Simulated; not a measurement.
# O6Ba2Sb2, a composed functional: a self-consistent calculation at fixed positions

Program: an electronic-structure code (development build), plane waves with its own PAW datasets. The cell is a known structure type with other elements put in, at an estimated volume, with no exact symmetry. It was generated, and needn't be a real material.

## Input

Lengths are in Å, energies in eV and positions fractional. Keys for the starting density, mixing and convergence are left out.

```yaml
crystal:
  lattice:
    - [4.61918986, 0.01384409, -0.01915737]
    - [0.01775919, 5.85974192, -0.01963985]
    - [-2.02795123, -0.02851542, 6.86655274]
  atoms:
    - { symbol: O, position: [0.178806, 0.020022, 0.323414] }
    - { symbol: O, position: [0.806859, 0.507314, 0.688175] }
    - { symbol: O, position: [0.788892, 0.981818, 0.683437] }
    - { symbol: O, position: [0.171639, 0.480171, 0.335219] }
    - { symbol: O, position: [0.657985, 0.239935, 0.10159] }
    - { symbol: O, position: [0.378727, 0.74342, 0.891392] }
    - { symbol: Ba, position: [0.306511, 0.235181, 0.699121] }
    - { symbol: Ba, position: [0.658312, 0.769074, 0.298117] }
    - { symbol: Sb, position: [0.088311, 0.251018, 0.147937] }
    - { symbol: Sb, position: [0.927045, 0.771823, 0.847836] }
kpoints:
  mp_grid: { grid: [4, 3, 3], shift: [0.5, 0.0, 0.5] }
magnetization:
  spin_polarized: false
scf:
  occupations: { method: fermi_dirac }
  lower_state_search: "off"
hamiltonian:
  pseudopotentials: { kind: paw }
  xc:
    exchange: { pbe: { weight: 1.0, kappa: 1.113, mu: 0.263 } }
    correlation: pbesol
basis:
  ecutwfc: 420
```

## Result

- Free energy: -28536.8827 eV per cell, -2853.6883 eV per atom (its zero depends on the PAW datasets)
- Energy extrapolated to zero smearing: -28536.8336 eV per cell
- Valence electrons: 86
- k-points at the start of the run: 18
- Spin: not polarised

Electrons near each atom are the smooth valence density's integral over a sphere (radii in Å: O 0.95, Ba 1.40, Sb 1.40). The spheres may overlap, only waves up to 11 Å⁻¹ are summed, and the values aren't ionic charges.

| Atom | Electrons |
|---|---|
| O 1 | 5.77 |
| O 2 | 5.67 |
| O 3 | 5.88 |
| O 4 | 5.72 |
| O 5 | 5.64 |
| O 6 | 5.58 |
| Ba 7 | 7.36 |
| Ba 8 | 7.35 |
| Sb 9 | 14.00 |
| Sb 10 | 14.11 |

Long-wave Fourier components of the smooth valence density, as its integral over the cell times exp(-iG·r), in electrons:

| h k l | d, Å | Re | Im |
|---|---|---|---|
| 0 0 1 | 6.858 | 9.64 | 0.83 |
| 0 1 0 | 5.860 | 3.19 | -0.69 |
| 0 1 -1 | 4.470 | 16.3 | -0.56 |
| 0 1 1 | 4.441 | -14.7 | 0.43 |
| 1 0 0 | 4.425 | 15.5 | -0.10 |
| 1 0 -1 | 4.327 | 15.9 | 1.30 |
| 1 1 0 | 3.538 | -11.8 | -0.60 |
| 1 -1 0 | 3.524 | 11.6 | 2.86 |
| 1 1 -1 | 3.494 | 19.0 | -0.97 |
| 1 -1 -1 | 3.468 | -16.7 | -0.36 |
| 0 0 2 | 3.429 | -22.6 | 0.99 |
| 1 0 1 | 3.310 | -9.25 | 0.18 |
| 1 0 -2 | 3.190 | -16.0 | -1.56 |
| 0 1 -2 | 2.968 | 26.3 | -0.96 |

This state isn't known to be the ground state.
